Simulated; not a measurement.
# Ca3H3Ge3, PBE with spin-orbit coupling: a self-consistent calculation at fixed positions

Program: an electronic-structure code (development build), plane waves with its own PAW datasets. The cell is a known structure type with other elements put in, then strained and with its atoms displaced. It was generated, and needn't be a real material.

## Input

Lengths are in Å, energies in eV and positions fractional. Keys for the starting density, mixing and convergence are left out.

```yaml
crystal:
  lattice:
    - [6.662666, -0.088508, -0.150855]
    - [-3.407983, 5.542213, 0.125688]
    - [-0.089122, 0.034287, 3.902511]
  atoms:
    - { symbol: Ca, position: [0.541358, 0.012423, 0.953261] }
    - { symbol: Ca, position: [0.425077, 0.398603, 0.000784] }
    - { symbol: Ca, position: [0.04597, 0.604411, 0.094973] }
    - { symbol: H, position: [0.322121, 0.67727, 0.425882] }
    - { symbol: H, position: [0.686459, 0.313266, 0.523205] }
    - { symbol: H, position: [0.086211, 0.070571, 0.016944] }
    - { symbol: Ge, position: [0.249068, 0.970245, 0.493591] }
    - { symbol: Ge, position: [0.753827, 0.716347, 0.591129] }
    - { symbol: Ge, position: [0.016592, 0.266803, 0.523978] }
kpoints:
  mp_grid: { grid: [3, 4, 5], shift: [0.5, 0.5, 0.0] }
magnetization:
  noncollinear: true
  spin_orbit: true
scf:
  occupations: { method: fermi_dirac, width: 0.0125 }
hamiltonian:
  pseudopotentials: { kind: paw_fr }
  xc: pbe
basis:
  ecutwfc: 420
```

## Result

- Free energy: -18380.9067 eV per cell, -2042.3230 eV per atom (its zero depends on the PAW datasets)
- Energy extrapolated to zero smearing: -18380.9057 eV per cell
- Valence electrons: 75
- k-points at the start of the run: 30
- Spin: spinor wavefunctions, with every site's spin moment under 0.01 μB

Electrons near each atom are the smooth valence density's integral over a sphere (radii in Å: Ca 1.40, H 0.66, Ge 1.40). The spheres may overlap, only waves up to 11 Å⁻¹ are summed, and the values aren't ionic charges.

| Atom | Electrons |
|---|---|
| Ca 1 | 8.66 |
| Ca 2 | 8.68 |
| Ca 3 | 8.83 |
| H 4 | 0.60 |
| H 5 | 0.57 |
| H 6 | 0.53 |
| Ge 7 | 13.07 |
| Ge 8 | 12.78 |
| Ge 9 | 12.78 |

Long-wave Fourier components of the smooth valence density, as its integral over the cell times exp(-iG·r), in electrons:

| h k l | d, Å | Re | Im |
|---|---|---|---|
| 1 -1 0 | 5.762 | 1.99 | -5.60 |
| 1 0 0 | 5.627 | 5.47 | -5.71 |
| 0 1 0 | 5.496 | 3.48 | 1.23 |
| 0 0 1 | 3.899 | -13.0 | 4.90 |
| 2 -1 0 | 3.328 | -11.1 | 16.5 |
| 1 -1 -1 | 3.304 | -7.35 | -6.83 |
| 1 0 -1 | 3.250 | -7.39 | 2.82 |
| 1 -2 0 | 3.246 | -23.2 | -9.50 |
| 0 1 1 | 3.206 | -9.93 | 1.27 |
| 1 1 0 | 3.174 | -14.7 | -10.1 |
| 1 0 1 | 3.162 | -22.2 | -3.57 |
| 1 -1 1 | 3.160 | -10.6 | 6.89 |
| 0 1 -1 | 3.155 | -7.55 | -4.10 |
| 2 -2 0 | 2.881 | 4.83 | -1.11 |

This state isn't known to be the ground state.
